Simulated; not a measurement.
# S6Tl4Sn2, a composed functional: a self-consistent calculation at fixed positions

Program: an electronic-structure code (development build), plane waves with its own PAW datasets. The cell is strained, with displaced atoms. It was generated, and needn't be a real material.

## Input

Lengths are in Å, energies in eV and positions fractional. Keys for the starting density, mixing and convergence are left out.

```yaml
crystal:
  lattice:
    - [0.054737, 3.92735, -0.037376]
    - [11.461495, -1.799228, 0.321544]
    - [0.325102, 0.079202, -7.259182]
  atoms:
    - { symbol: S, position: [0.067865, 0.174879, 0.978501] }
    - { symbol: S, position: [0.910782, 0.823687, 0.021335] }
    - { symbol: Tl, position: [0.53718, 0.019771, 0.725106] }
    - { symbol: Tl, position: [0.483064, 0.985566, 0.247803] }
    - { symbol: Tl, position: [0.308706, 0.669311, 0.77854] }
    - { symbol: Tl, position: [0.659767, 0.320969, 0.20394] }
    - { symbol: Sn, position: [0.139619, 0.298811, 0.728238] }
    - { symbol: Sn, position: [0.861804, 0.699372, 0.283973] }
    - { symbol: S, position: [0.100337, 0.173713, 0.479203] }
    - { symbol: S, position: [0.952054, 0.829582, 0.528243] }
    - { symbol: S, position: [0.72305, 0.425933, 0.699722] }
    - { symbol: S, position: [0.295276, 0.563592, 0.295034] }
kpoints:
  mp_grid: { grid: [5, 2, 3], shift: [0.0, 0.0, 0.0] }
magnetization:
  spin_polarized: false
scf:
  occupations: { method: fermi_dirac }
  lower_state_search: "off"
hamiltonian:
  pseudopotentials: { kind: paw }
  xc: { exchange: { pbe: 0.53, slater: 0.47 }, correlation: pbe }
basis:
  ecutwfc: 420
```

## Result

- Free energy: -62172.8598 eV per cell, -5181.0716 eV per atom (its zero depends on the PAW datasets)
- Energy extrapolated to zero smearing: -62172.8572 eV per cell
- Valence electrons: 116
- k-points at the start of the run: 16
- Spin: not polarised

Electrons near each atom are the smooth valence density's integral over a sphere (radii in Å: S 1.32, Tl 1.40, Sn 1.40). The spheres may overlap, only waves up to 11 Å⁻¹ are summed, and the values aren't ionic charges.

| Atom | Electrons |
|---|---|
| S 1 | 5.29 |
| S 2 | 5.23 |
| Tl 3 | 11.14 |
| Tl 4 | 11.13 |
| Tl 5 | 11.13 |
| Tl 6 | 11.14 |
| Sn 7 | 12.50 |
| Sn 8 | 12.38 |
| S 9 | 5.26 |
| S 10 | 5.24 |
| S 11 | 5.27 |
| S 12 | 5.21 |

Long-wave Fourier components of the smooth valence density, as its integral over the cell times exp(-iG·r), in electrons:

| h k l | d, Å | Re | Im |
|---|---|---|---|
| 0 1 0 | 11.488 | 5.22 | -1.17 |
| 0 0 1 | 7.264 | -3.72 | 0.52 |
| 0 1 1 | 6.190 | 9.50 | -1.92 |
| 0 1 -1 | 6.090 | -9.62 | -0.96 |
| 0 2 0 | 5.744 | -15.4 | -1.18 |
| 0 2 1 | 4.545 | -2.03 | 1.02 |
| 0 2 -1 | 4.467 | -3.64 | 1.45 |
| 1 0 0 | 3.887 | -0.99 | -0.29 |
| 1 -1 0 | 3.852 | -6.53 | -0.40 |
| 0 3 0 | 3.829 | 32.1 | 0.94 |
| 0 0 2 | 3.632 | -40.2 | -3.50 |
| 1 1 0 | 3.533 | -12.3 | 3.12 |
| 0 1 2 | 3.481 | -3.79 | -2.37 |
| 1 0 1 | 3.461 | 16.3 | 3.11 |

This state isn't known to be the ground state.
